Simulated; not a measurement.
# Al2Ti6, LDA +U: a self-consistent calculation at fixed positions

Program: an electronic-structure code (development build), plane waves with its own PAW datasets. The cell is strained, with displaced atoms. It was generated, and needn't be a real material.

## Input

Lengths are in Å, energies in eV and positions fractional. Keys for the starting density, mixing and convergence are left out.

```yaml
crystal:
  lattice:
    - [3.129848, 5.058758, -0.114379]
    - [-6.068773, -0.110235, -0.044726]
    - [0.035998, -0.127083, 4.723377]
  atoms:
    - { symbol: Al, position: [0.688361, 0.32849, 0.216129] }
    - { symbol: Al, position: [0.358314, 0.670606, 0.78031] }
    - { symbol: Ti, position: [0.671249, 0.845033, 0.274011], spin: 1.0 }
    - { symbol: Ti, position: [0.800182, 0.667608, 0.760461], spin: -1.0 }
    - { symbol: Ti, position: [0.215125, 0.825134, 0.255292], spin: 1.0 }
    - { symbol: Ti, position: [0.295248, 0.156221, 0.772555], spin: -1.0 }
    - { symbol: Ti, position: [0.169908, 0.356658, 0.237565], spin: 1.0 }
    - { symbol: Ti, position: [0.834646, 0.180416, 0.750777], spin: -1.0 }
kpoints:
  mp_grid: { grid: [4, 4, 4], shift: [0.0, 0.0, 0.5] }
magnetization:
  spin_polarized: true
scf:
  occupations: { method: gaussian, width: 0.0894 }
hamiltonian:
  pseudopotentials: { kind: paw }
  xc: lda
  hubbard:
    projectors: atomic
    sites: [{ species: Ti, l: d, u: 3.08, j: 0.58 }]
basis:
  ecutwfc: 420
```

## Result

- Free energy: -15711.5248 eV per cell, -1963.9406 eV per atom (its zero depends on the PAW datasets)
- Energy extrapolated to zero smearing: -15711.5163 eV per cell
- Valence electrons: 78
- k-points at the start of the run: 32
- Spin: collinear
- Total spin moment of the cell: about -1.4 μB

Electrons near each atom are the smooth valence density's integral over a sphere (radii in Å: Al 1.40, Ti 1.40). The spheres may overlap, only waves up to 11 Å⁻¹ are summed, and the values aren't ionic charges. The spin moments are the program's own, from other spheres that don't overlap.

| Atom | Electrons | Spin moment, μB |
|---|---|---|
| Al 1 | 2.22 | 0.00 |
| Al 2 | 2.32 | -0.01 |
| Ti 3 | 10.97 | 1.27 |
| Ti 4 | 10.85 | -0.89 |
| Ti 5 | 10.88 | 0.72 |
| Ti 6 | 10.88 | -1.54 |
| Ti 7 | 10.93 | 0.43 |
| Ti 8 | 10.91 | -1.02 |

Long-wave Fourier components of the smooth valence density, as its integral over the cell times exp(-iG·r), in electrons:

| h k l | d, Å | Re | Im |
|---|---|---|---|
| 1 -1 0 | 5.274 | 6.40 | 5.28 |
| 0 1 0 | 5.100 | 7.04 | 0.65 |
| 1 0 0 | 4.995 | 5.72 | -0.91 |
| 0 0 1 | 4.718 | 1.72 | 0.00 |
| 1 -1 -1 | 3.542 | -12.7 | -7.42 |
| 0 1 -1 | 3.538 | -14.1 | -3.10 |
| 1 0 -1 | 3.527 | 14.0 | -4.29 |
| 1 -1 1 | 3.491 | 14.2 | 4.19 |
| 0 1 1 | 3.393 | 11.9 | -1.56 |
| 1 0 1 | 3.340 | -12.7 | 0.42 |
| 1 -2 0 | 3.033 | -12.4 | -0.39 |
| 2 -1 0 | 2.967 | -11.9 | 4.33 |
| 1 1 0 | 2.874 | -12.8 | -4.25 |
| 2 -2 0 | 2.637 | -11.4 | -2.59 |

This state isn't known to be the ground state.
